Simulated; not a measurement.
# ErO4BrBi2, PBE: a self-consistent calculation at fixed positions

Program: an electronic-structure code (development build), plane waves with its own PAW datasets. The cell is a known structure type with other elements put in, then strained and with its atoms displaced. It was generated, and needn't be a real material.

## Input

Lengths are in Å, energies in eV and positions fractional. Keys for the starting density, mixing and convergence are left out.

```yaml
crystal:
  lattice:
    - [3.817122, -0.04446, 0.005319]
    - [-0.04446, 3.822502, 0.028235]
    - [0.012553, 0.066634, 9.003665]
  atoms:
    - { symbol: Er, position: [0.960913, 0.999007, 0.998785] }
    - { symbol: O, position: [0.506739, 0.026522, 0.858094] }
    - { symbol: O, position: [0.019235, 0.569873, 0.829989] }
    - { symbol: O, position: [0.49241, 0.972482, 0.139398] }
    - { symbol: O, position: [0.990126, 0.54098, 0.156273] }
    - { symbol: Br, position: [0.995664, 0.001309, 0.499616] }
    - { symbol: Bi, position: [0.546214, 0.472906, 0.727139] }
    - { symbol: Bi, position: [0.50711, 0.520129, 0.282066] }
kpoints:
  mp_grid: { grid: [5, 5, 2], shift: [0.0, 0.0, 0.0] }
magnetization:
  spin_polarized: false
scf:
  occupations: { method: fermi_dirac }
  lower_state_search: "off"
hamiltonian:
  pseudopotentials: { kind: paw }
  xc: pbe
basis:
  ecutwfc: 420
```

## Result

- Free energy: -41935.3977 eV per cell, -5241.9247 eV per atom (its zero depends on the PAW datasets)
- Energy extrapolated to zero smearing: -41935.1040 eV per cell
- Valence electrons: 83
- k-points at the start of the run: 26
- Spin: not polarised

Electrons near each atom are the smooth valence density's integral over a sphere (radii in Å: Er 1.40, O 0.95, Br 1.40, Bi 1.40). The spheres may overlap, only waves up to 11 Å⁻¹ are summed, and the values aren't ionic charges.

| Atom | Electrons |
|---|---|
| Er 1 | 20.17 |
| O 2 | 5.75 |
| O 3 | 5.74 |
| O 4 | 5.70 |
| O 5 | 5.70 |
| Br 6 | 6.10 |
| Bi 7 | 12.93 |
| Bi 8 | 12.77 |

Long-wave Fourier components of the smooth valence density, as its integral over the cell times exp(-iG·r), in electrons:

| h k l | d, Å | Re | Im |
|---|---|---|---|
| 0 0 1 | 9.003 | 23.1 | 0.60 |
| 0 0 2 | 4.501 | -4.75 | 0.97 |
| 0 1 0 | 3.821 | 2.08 | 3.14 |
| 1 0 0 | 3.816 | 1.25 | 6.98 |
| 0 1 1 | 3.537 | 19.9 | 2.03 |
| 1 0 1 | 3.518 | 12.0 | 3.70 |
| 1 0 -1 | 3.510 | 15.5 | 2.65 |
| 0 1 -1 | 3.499 | 13.7 | 1.67 |
| 0 0 3 | 3.001 | 2.49 | -1.74 |
| 0 1 2 | 2.935 | 33.6 | -1.06 |
| 1 0 2 | 2.915 | 28.9 | 0.33 |
| 1 0 -2 | 2.907 | 27.3 | 2.35 |
| 0 1 -2 | 2.892 | 32.7 | -1.00 |
| 1 -1 0 | 2.732 | 12.5 | -1.92 |

This state isn't known to be the ground state.
